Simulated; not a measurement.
# Ni6N2, PBE: a self-consistent calculation at fixed positions

Program: an electronic-structure code (development build), plane waves with its own PAW datasets. The cell is a known structure type with other elements put in, at an estimated volume. It was generated, and needn't be a real material.

## Input

Lengths are in Å, energies in eV and positions fractional. Keys for the starting density, mixing and convergence are left out.

```yaml
crystal:
  lattice:
    - [4.54262107, 0.0, 0.0]
    - [-2.27131004, 3.93402797, 0.0]
    - [0.0, 0.0, 4.2448393]
  atoms:
    - { symbol: Ni, position: [0.0, 0.3333, 0.25], spin: 2, spin_axis: [0.0, 0.0, 1.0] }
    - { symbol: Ni, position: [0.6667, 0.6667, 0.25], spin: 2, spin_axis: [0.0, 0.0, 1.0] }
    - { symbol: Ni, position: [0.3333, 0.0, 0.25], spin: 2, spin_axis: [0.0, 0.0, 1.0] }
    - { symbol: Ni, position: [0.6667, 0.0, 0.75], spin: 2, spin_axis: [0.0, 0.0, 1.0] }
    - { symbol: Ni, position: [0.3333, 0.3333, 0.75], spin: 2, spin_axis: [0.0, 0.0, 1.0] }
    - { symbol: Ni, position: [0.0, 0.6667, 0.75], spin: 2, spin_axis: [0.0, 0.0, 1.0] }
    - { symbol: "N", position: [0.0, 0.0, 0.0] }
    - { symbol: "N", position: [0.3333, 0.6667, 0.5] }
kpoints:
  mp_grid: { grid: [5, 5, 4], shift: [0.0, 0.0, 0.5] }
magnetization:
  noncollinear: true
  spin_orbit: false
scf:
  occupations: { method: fermi_dirac }
hamiltonian:
  pseudopotentials: { kind: paw }
  xc: pbe
basis:
  ecutwfc: 420
```

## Result

- Free energy: -35805.9040 eV per cell, -4475.7380 eV per atom (its zero depends on the PAW datasets)
- Energy extrapolated to zero smearing: -35805.8249 eV per cell
- Valence electrons: 118
- k-points at the start of the run: 30
- Spin: spinor wavefunctions, with every site's spin moment under 0.01 μB

Electrons near each atom are the smooth valence density's integral over a sphere (radii in Å: Ni 1.38, N 1.02). The spheres may overlap, only waves up to 11 Å⁻¹ are summed, and the values aren't ionic charges.

| Atom | Electrons |
|---|---|
| Ni 1 | 18.48 |
| Ni 2 | 18.48 |
| Ni 3 | 18.48 |
| Ni 4 | 18.48 |
| Ni 5 | 18.48 |
| Ni 6 | 18.48 |
| N 7 | 5.28 |
| N 8 | 5.28 |

Long-wave Fourier components of the smooth valence density, as its integral over the cell times exp(-iG·r), in electrons:

| h k l | d, Å | Re | Im |
|---|---|---|---|
| 0 1 0 | 3.934 | 1.92 | 3.31 |
| 1 0 0 | 3.934 | 1.92 | -3.31 |
| 1 -1 0 | 3.934 | 1.92 | 3.31 |
| 0 1 1 | 2.885 | 4.71 | -2.72 |
| 0 1 -1 | 2.885 | 4.71 | -2.72 |
| 1 0 1 | 2.885 | 4.71 | 2.72 |
| 1 0 -1 | 2.885 | 4.71 | 2.72 |
| 1 -1 1 | 2.885 | 4.71 | -2.72 |
| 1 -1 -1 | 2.885 | 4.71 | -2.72 |
| 1 1 0 | 2.271 | -29.6 | 0.00 |
| 2 -1 0 | 2.271 | -29.6 | 0.00 |
| 1 -2 0 | 2.271 | -29.6 | 0.00 |
| 0 0 2 | 2.122 | -61.4 | 0.00 |
| 1 1 1 | 2.003 | -54.5 | 0.00 |

This state isn't known to be the ground state.
